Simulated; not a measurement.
# Se4Sb2Zn, PBE: a self-consistent calculation at fixed positions

Program: an electronic-structure code (development build), plane waves with its own PAW datasets. The cell is a known structure type with other elements put in, then strained and with its atoms displaced. It was generated, and needn't be a real material.

## Input

Lengths are in Å, energies in eV and positions fractional. Keys for the starting density, mixing and convergence are left out.

```yaml
crystal:
  lattice:
    - [-0.009156, 5.547548, 0.038963]
    - [5.779332, -0.009156, -0.052648]
    - [2.937727, 2.73024, -5.683053]
  atoms:
    - { symbol: Se, position: [0.307893, 0.401723, 0.750558] }
    - { symbol: Se, position: [0.587745, 0.1234, 0.263934] }
    - { symbol: Se, position: [0.919544, 0.887907, 0.730637] }
    - { symbol: Se, position: [0.163935, 0.627386, 0.290424] }
    - { symbol: Sb, position: [0.747605, 0.203531, 0.508653] }
    - { symbol: Zn, position: [0.000266, 0.032831, 0.990023] }
    - { symbol: Sb, position: [0.488032, 0.483834, 0.985797] }
kpoints:
  mp_grid: { grid: [4, 4, 3], shift: [0.0, 0.0, 0.0] }
magnetization:
  spin_polarized: false
scf:
  occupations: { method: fermi_dirac }
  lower_state_search: "off"
hamiltonian:
  pseudopotentials: { kind: paw }
  xc: pbe
basis:
  ecutwfc: 420
```

## Result

- Free energy: -38162.2579 eV per cell, -5451.7511 eV per atom (its zero depends on the PAW datasets)
- Energy extrapolated to zero smearing: -38162.2219 eV per cell
- Valence electrons: 106
- k-points at the start of the run: 26
- Spin: not polarised

Electrons near each atom are the smooth valence density's integral over a sphere (radii in Å: Se 1.40, Sb 1.40, Zn 1.40). The spheres may overlap, only waves up to 11 Å⁻¹ are summed, and the values aren't ionic charges.

| Atom | Electrons |
|---|---|
| Se 1 | 15.22 |
| Se 2 | 15.29 |
| Se 3 | 15.24 |
| Se 4 | 14.93 |
| Sb 5 | 13.28 |
| Zn 6 | 11.33 |
| Sb 7 | 13.27 |

Long-wave Fourier components of the smooth valence density, as its integral over the cell times exp(-iG·r), in electrons:

| h k l | d, Å | Re | Im |
|---|---|---|---|
| 0 0 1 | 5.675 | 4.07 | 2.89 |
| 0 1 1 | 5.188 | -5.08 | 3.90 |
| 0 1 0 | 5.112 | 1.08 | -13.7 |
| 1 0 0 | 5.011 | 0.70 | 0.21 |
| 1 0 1 | 4.957 | -2.16 | 0.10 |
| 1 -1 0 | 4.008 | 7.97 | 9.20 |
| 1 1 1 | 3.996 | 8.28 | -5.64 |
| 1 -1 -1 | 3.309 | 34.1 | -45.1 |
| 1 1 2 | 3.271 | 21.2 | -38.0 |
| 1 1 0 | 3.263 | 28.2 | 46.7 |
| 1 -1 1 | 3.239 | 24.9 | 42.3 |
| 0 1 2 | 3.192 | 0.47 | -16.8 |
| 1 0 -1 | 3.146 | -3.42 | -18.1 |
| 0 1 -1 | 3.139 | -3.07 | 5.02 |

This state isn't known to be the ground state.
